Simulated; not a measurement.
# Cd2Pd6O8, r2SCAN: a self-consistent calculation at fixed positions

Program: an electronic-structure code (development build), plane waves with its own PAW datasets. The cell is a slab in vacuum. It was generated, and needn't be a real material.

## Input

Lengths are in Å, energies in eV and positions fractional. Keys for the starting density, mixing and convergence are left out.

```yaml
crystal:
  lattice:
    - [5.780586, 0.0, 0.0]
    - [0.124615, 5.787773, 0.0]
    - [0.0, 0.0, 21.42391906]
  atoms:
    - { symbol: Cd, position: [0.968923, 0.002001, 0.52986911] }
    - { symbol: Cd, position: [0.493221, 0.520599, 0.39835057] }
    - { symbol: Pd, position: [0.245441, 0.010436, 0.39675281] }
    - { symbol: Pd, position: [0.495891, 0.749651, 0.5258431] }
    - { symbol: Pd, position: [0.733436, 0.005049, 0.39684205] }
    - { symbol: Pd, position: [0.486202, 0.271174, 0.52870023] }
    - { symbol: Pd, position: [0.978255, 0.526193, 0.46541879] }
    - { symbol: Pd, position: [0.96396, 0.559695, 0.60324719] }
    - { symbol: O, position: [0.229597, 0.266254, 0.59166559] }
    - { symbol: O, position: [0.238647, 0.759044, 0.4611616] }
    - { symbol: O, position: [0.743736, 0.793023, 0.60019484] }
    - { symbol: O, position: [0.735034, 0.283853, 0.46348821] }
    - { symbol: O, position: [0.732928, 0.780663, 0.45917587] }
    - { symbol: O, position: [0.734422, 0.27221, 0.59591782] }
    - { symbol: O, position: [0.246766, 0.261824, 0.47413273] }
    - { symbol: O, position: [0.228692, 0.795249, 0.59849419] }
kpoints:
  mp_grid: { grid: [3, 3, 1], shift: [0.5, 0.0, 0.0] }
magnetization:
  spin_polarized: false
scf:
  occupations: { method: fermi_dirac }
  lower_state_search: "off"
hamiltonian:
  pseudopotentials: { kind: paw }
  xc: r2scan
efield:
  axis: 3
  dipole_correction: true
  amplitude: -0.211
basis:
  ecutwfc: 500
```

## Result

- Free energy: -62979.3063 eV per cell, -3936.2066 eV per atom (its zero depends on the PAW datasets)
- Energy extrapolated to zero smearing: -62979.0817 eV per cell
- Valence electrons: 196
- k-points at the start of the run: 5
- Spin: not polarised

Electrons near each atom are the smooth valence density's integral over a sphere (radii in Å: Cd 1.40, Pd 1.40, O 0.95). The spheres may overlap, only waves up to 11 Å⁻¹ are summed, and the values aren't ionic charges.

| Atom | Electrons |
|---|---|
| Cd 1 | 18.55 |
| Cd 2 | 18.55 |
| Pd 3 | 17.17 |
| Pd 4 | 17.36 |
| Pd 5 | 17.39 |
| Pd 6 | 17.85 |
| Pd 7 | 17.46 |
| Pd 8 | 17.38 |
| O 9 | 5.45 |
| O 10 | 5.67 |
| O 11 | 5.57 |
| O 12 | 5.66 |
| O 13 | 5.77 |
| O 14 | 5.47 |
| O 15 | 5.69 |
| O 16 | 5.44 |

Long-wave Fourier components of the smooth valence density, as its integral over the cell times exp(-iG·r), in electrons:

| h k l | d, Å | Re | Im |
|---|---|---|---|
| 0 0 1 | 21.424 | -173 | -8.11 |
| 0 0 2 | 10.712 | 115 | 11.6 |
| 0 0 3 | 7.141 | -44.9 | -8.72 |
| 0 1 0 | 5.788 | 1.04 | 8.65 |
| 1 0 0 | 5.779 | -2.07 | 6.39 |
| 0 1 1 | 5.588 | -2.35 | -17.0 |
| 0 1 -1 | 5.588 | 0.88 | 2.99 |
| 1 0 1 | 5.580 | -0.58 | 9.74 |
| 1 0 -1 | 5.580 | 3.91 | -20.8 |
| 0 0 4 | 5.356 | -10.6 | 0.98 |
| 0 1 2 | 5.092 | 1.91 | 16.0 |
| 0 1 -2 | 5.092 | -1.80 | -10.4 |
| 1 0 2 | 5.086 | 2.54 | -18.7 |
| 1 0 -2 | 5.086 | -3.90 | 25.4 |

This state isn't known to be the ground state.
